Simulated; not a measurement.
# SnTl2As2S6, a composed functional: a self-consistent calculation at fixed positions

Program: an electronic-structure code (development build), plane waves with its own PAW datasets. The cell matches entry 9012866 of the Crystallography Open Database, at 1.029 times its volume per atom.

## Input

Lengths are in Å, energies in eV and positions fractional. Keys for the starting density, mixing and convergence are left out.

```yaml
crystal:
  lattice:
    - [6.744298, 0.0, 0.0]
    - [-3.372149, 5.840734, 0.0]
    - [0.0, 0.0, 7.232957]
  atoms:
    - { symbol: Sn, position: [0.0, 0.0, 0.0] }
    - { symbol: Tl, position: [0.33333, 0.66667, 0.3823] }
    - { symbol: Tl, position: [0.66667, 0.33333, 0.6177] }
    - { symbol: As, position: [0.33333, 0.66667, 0.9266] }
    - { symbol: As, position: [0.66667, 0.33333, 0.0734] }
    - { symbol: S, position: [0.2051, 0.3346, 0.7684] }
    - { symbol: S, position: [0.6654, 0.8705, 0.7684] }
    - { symbol: S, position: [0.1295, 0.7949, 0.7684] }
    - { symbol: S, position: [0.7949, 0.6654, 0.2316] }
    - { symbol: S, position: [0.3346, 0.1295, 0.2316] }
    - { symbol: S, position: [0.8705, 0.2051, 0.2316] }
kpoints:
  mp_grid: { grid: [3, 3, 3], shift: [0.0, 0.0, 0.5] }
magnetization:
  spin_polarized: false
scf:
  occupations: { method: cold, width: 0.0797 }
  lower_state_search: "off"
hamiltonian:
  pseudopotentials: { kind: paw }
  xc:
    exchange: { pbe: { weight: 1.0, kappa: 0.833, mu: 0.1832 } }
    correlation: lyp
basis:
  ecutwfc: 420
```

## Result

- Free energy: -43784.2087 eV per cell, -3980.3826 eV per atom (its zero depends on the PAW datasets)
- Energy extrapolated to zero smearing: -43784.2087 eV per cell
- Valence electrons: 106
- k-points at the start of the run: 8
- Spin: not polarised

Electrons near each atom are the smooth valence density's integral over a sphere (radii in Å: Sn 1.40, Tl 1.40, As 1.40, S 1.32). The spheres may overlap, only waves up to 11 Å⁻¹ are summed, and the values aren't ionic charges.

| Atom | Electrons |
|---|---|
| Sn 1 | 12.22 |
| Tl 2 | 11.13 |
| Tl 3 | 11.13 |
| As 4 | 14.16 |
| As 5 | 14.16 |
| S 6 | 5.32 |
| S 7 | 5.32 |
| S 8 | 5.32 |
| S 9 | 5.32 |
| S 10 | 5.32 |
| S 11 | 5.32 |

Long-wave Fourier components of the smooth valence density, as its integral over the cell times exp(-iG·r), in electrons:

| h k l | d, Å | Re | Im |
|---|---|---|---|
| 0 0 1 | 7.233 | 23.7 | 0.00 |
| 0 1 0 | 5.841 | -7.69 | 0.00 |
| 1 0 0 | 5.841 | -7.69 | 0.00 |
| 1 -1 0 | 5.841 | -7.69 | 0.00 |
| 0 1 1 | 4.544 | 2.01 | 0.00 |
| 0 1 -1 | 4.544 | 12.2 | 0.00 |
| 1 0 1 | 4.544 | 12.2 | 0.00 |
| 1 0 -1 | 4.544 | 2.01 | 0.00 |
| 1 -1 1 | 4.544 | 2.01 | 0.00 |
| 1 -1 -1 | 4.544 | 12.2 | 0.00 |
| 0 0 2 | 3.616 | 4.13 | 0.00 |
| 1 1 0 | 3.372 | 38.8 | 0.00 |
| 1 -2 0 | 3.372 | 38.8 | 0.00 |
| 2 -1 0 | 3.372 | 38.8 | 0.00 |

This state isn't known to be the ground state.
